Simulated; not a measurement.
# Ca8Sn4, r2SCAN: a self-consistent calculation at fixed positions

Program: an electronic-structure code (development build), plane waves with its own PAW datasets. The cell is a known structure type with other elements put in, at an estimated volume. It was generated, and needn't be a real material.

## Input

Lengths are in Å, energies in eV and positions fractional. Keys for the starting density, mixing and convergence are left out.

```yaml
crystal:
  lattice:
    - [7.203915, 0.0, 0.0]
    - [0.0, 5.318816, 0.0]
    - [0.0, 0.0, 9.892386]
  atoms:
    - { symbol: Ca, position: [0.03433, 0.25, 0.70169] }
    - { symbol: Ca, position: [0.46567, 0.75, 0.20169] }
    - { symbol: Ca, position: [0.53433, 0.25, 0.79831] }
    - { symbol: Ca, position: [0.96567, 0.75, 0.29831] }
    - { symbol: Sn, position: [0.22444, 0.25, 0.38657] }
    - { symbol: Sn, position: [0.27556, 0.75, 0.88657] }
    - { symbol: Sn, position: [0.72444, 0.25, 0.11343] }
    - { symbol: Sn, position: [0.77556, 0.75, 0.61343] }
    - { symbol: Ca, position: [0.1739, 0.25, 0.06482] }
    - { symbol: Ca, position: [0.3261, 0.75, 0.56482] }
    - { symbol: Ca, position: [0.6739, 0.25, 0.43518] }
    - { symbol: Ca, position: [0.8261, 0.75, 0.93518] }
kpoints:
  mp_grid: { grid: [3, 4, 2], shift: [0.0, 0.5, 0.0] }
magnetization:
  spin_polarized: false
scf:
  occupations: { method: gaussian, width: 0.0143 }
  lower_state_search: "off"
hamiltonian:
  pseudopotentials: { kind: paw }
  xc: r2scan
basis:
  ecutwfc: 500
```

## Result

- Free energy: -38736.7148 eV per cell, -3228.0596 eV per atom (its zero depends on the PAW datasets)
- Energy extrapolated to zero smearing: -38736.7142 eV per cell
- Valence electrons: 136
- k-points at the start of the run: 8
- Spin: not polarised

Electrons near each atom are the smooth valence density's integral over a sphere (radii in Å: Ca 1.40, Sn 1.40). The spheres may overlap, only waves up to 11 Å⁻¹ are summed, and the values aren't ionic charges.

| Atom | Electrons |
|---|---|
| Ca 1 | 8.35 |
| Ca 2 | 8.35 |
| Ca 3 | 8.35 |
| Ca 4 | 8.35 |
| Sn 5 | 12.32 |
| Sn 6 | 12.32 |
| Sn 7 | 12.32 |
| Sn 8 | 12.32 |
| Ca 9 | 8.39 |
| Ca 10 | 8.39 |
| Ca 11 | 8.39 |
| Ca 12 | 8.39 |

Long-wave Fourier components of the smooth valence density, as its integral over the cell times exp(-iG·r), in electrons:

| h k l | d, Å | Re | Im |
|---|---|---|---|
| 1 0 1 | 5.823 | -1.58 | 0.00 |
| 1 0 -1 | 5.823 | -1.58 | 0.00 |
| 0 0 2 | 4.946 | 2.58 | 0.00 |
| 0 1 1 | 4.685 | -12.5 | 0.00 |
| 0 1 -1 | 4.685 | 12.5 | 0.00 |
| 1 0 2 | 4.078 | 19.2 | 0.00 |
| 1 0 -2 | 4.078 | -19.2 | 0.00 |
| 1 1 1 | 3.927 | 9.86 | 0.00 |
| 1 1 -1 | 3.927 | 9.86 | 0.00 |
| 1 -1 1 | 3.927 | -9.86 | 0.00 |
| 1 -1 -1 | 3.927 | -9.86 | 0.00 |
| 2 0 0 | 3.602 | -27.5 | 0.00 |
| 2 0 1 | 3.385 | -5.59 | 0.00 |
| 2 0 -1 | 3.385 | 5.59 | 0.00 |

This state isn't known to be the ground state.
